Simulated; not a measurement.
# HgPd, revPBE with spin-orbit coupling: a self-consistent calculation at fixed positions

Program: an electronic-structure code (development build), plane waves with its own PAW datasets. The cell is a known structure type with other elements put in, at an estimated volume. It was generated, and needn't be a real material.

## Input

Lengths are in Å, energies in eV and positions fractional. Keys for the starting density, mixing and convergence are left out.

```yaml
crystal:
  lattice:
    - [0.0, 2.80599337, 2.80599337]
    - [2.80599337, 0.0, 2.80599337]
    - [2.80599337, 2.80599337, 0.0]
  atoms:
    - { symbol: Hg, position: [0.0, 0.0, 0.0] }
    - { symbol: Pd, position: [0.25, 0.25, 0.25], spin: 1, spin_axis: [0.70711, 0.70711, 0.0] }
kpoints:
  mp_grid: { grid: [6, 6, 6], shift: [0.0, 0.0, 0.0] }
magnetization:
  noncollinear: true
  spin_orbit: true
scf:
  occupations: { method: fermi_dirac, width: 0.1275 }
hamiltonian:
  pseudopotentials: { kind: paw_fr }
  xc: revpbe
basis:
  ecutwfc: 420
```

## Result

- Free energy: -20842.9297 eV per cell, -10421.4649 eV per atom (its zero depends on the PAW datasets)
- Energy extrapolated to zero smearing: -20842.9043 eV per cell
- Valence electrons: 38
- k-points at the start of the run: 75
- Spin: spinor wavefunctions, with every site's spin moment under 0.01 μB

Electrons near each atom are the smooth valence density's integral over a sphere (radii in Å: Hg 1.40, Pd 1.40). The spheres may overlap, only waves up to 11 Å⁻¹ are summed, and the values aren't ionic charges.

| Atom | Electrons |
|---|---|
| Hg 1 | 18.99 |
| Pd 2 | 17.63 |

Long-wave Fourier components of the smooth valence density, as its integral over the cell times exp(-iG·r), in electrons:

| h k l | d, Å | Re | Im |
|---|---|---|---|
| 0 0 1 | 3.240 | 13.2 | -12.3 |
| 0 1 0 | 3.240 | 13.2 | -12.3 |
| 1 0 0 | 3.240 | 13.2 | -12.3 |
| 1 1 1 | 3.240 | 13.2 | 12.3 |
| 0 1 1 | 2.806 | 0.72 | 0.00 |
| 1 0 1 | 2.806 | 0.72 | 0.00 |
| 1 1 0 | 2.806 | 0.72 | 0.00 |
| 1 2 1 | 1.984 | 15.0 | 0.00 |
| 2 1 1 | 1.984 | 15.0 | 0.00 |
| 0 1 -1 | 1.984 | 15.0 | 0.00 |
| 1 0 -1 | 1.984 | 15.0 | 0.00 |
| 1 1 2 | 1.984 | 15.0 | 0.00 |
| 1 -1 0 | 1.984 | 15.0 | 0.00 |
| 0 1 2 | 1.692 | 5.67 | 5.55 |

This state isn't known to be the ground state.
